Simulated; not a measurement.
# Gd2Ni4, a composed functional: a self-consistent calculation at fixed positions

Program: an electronic-structure code (development build), plane waves with its own PAW datasets. The cell is a known structure type with other elements put in, at an estimated volume. It was generated, and needn't be a real material.

## Input

Lengths are in Å, energies in eV and positions fractional. Keys for the starting density, mixing and convergence are left out.

```yaml
crystal:
  lattice:
    - [0.0, 3.75985, 3.75985]
    - [3.75985, 0.0, 3.75985]
    - [3.75985, 3.75985, 0.0]
  atoms:
    - { symbol: Gd, position: [0.0, 0.0, 0.0] }
    - { symbol: Gd, position: [0.25, 0.25, 0.25] }
    - { symbol: Ni, position: [0.625, 0.625, 0.625] }
    - { symbol: Ni, position: [0.125, 0.625, 0.625] }
    - { symbol: Ni, position: [0.625, 0.625, 0.125] }
    - { symbol: Ni, position: [0.625, 0.125, 0.625] }
kpoints:
  mp_grid: { grid: [4, 4, 4], shift: [0.0, 0.0, 0.0] }
magnetization:
  spin_polarized: false
scf:
  occupations: { method: fermi_dirac }
  lower_state_search: "off"
hamiltonian:
  pseudopotentials: { kind: paw }
  xc: { exchange: { rpw86: 0.56, pbe: 0.44 }, correlation: pbesol }
basis:
  ecutwfc: 420
```

## Result

- Free energy: -42189.1473 eV per cell, -7031.5245 eV per atom (its zero depends on the PAW datasets)
- Energy extrapolated to zero smearing: -42188.3020 eV per cell
- Valence electrons: 108
- k-points at the start of the run: 8
- Spin: not polarised

Electrons near each atom are the smooth valence density's integral over a sphere (radii in Å: Gd 1.40, Ni 1.38). The spheres may overlap, only waves up to 11 Å⁻¹ are summed, and the values aren't ionic charges.

| Atom | Electrons |
|---|---|
| Gd 1 | 16.05 |
| Gd 2 | 16.05 |
| Ni 3 | 17.51 |
| Ni 4 | 17.51 |
| Ni 5 | 17.51 |
| Ni 6 | 17.51 |

Long-wave Fourier components of the smooth valence density, as its integral over the cell times exp(-iG·r), in electrons:

| h k l | d, Å | Re | Im |
|---|---|---|---|
| 0 1 0 | 4.341 | -8.64 | 8.64 |
| 1 0 0 | 4.341 | -8.64 | 8.64 |
| 0 0 1 | 4.341 | -8.64 | 8.64 |
| 1 1 1 | 4.341 | -8.64 | -8.64 |
| 1 -1 0 | 2.659 | 18.8 | 0.00 |
| 0 1 -1 | 2.659 | 18.8 | 0.00 |
| 1 0 -1 | 2.659 | 18.8 | 0.00 |
| 1 2 1 | 2.659 | 18.8 | 0.00 |
| 2 1 1 | 2.659 | 18.8 | 0.00 |
| 1 1 2 | 2.659 | 18.8 | 0.00 |
| 0 2 1 | 2.267 | 24.2 | 24.2 |
| 1 2 0 | 2.267 | 24.2 | 24.2 |
| 1 -1 1 | 2.267 | 24.2 | -24.2 |
| 1 -1 -1 | 2.267 | 24.2 | 24.2 |

A later search on this cell and these settings reached a state 4.5 meV per atom lower, so the state above isn't the ground state.
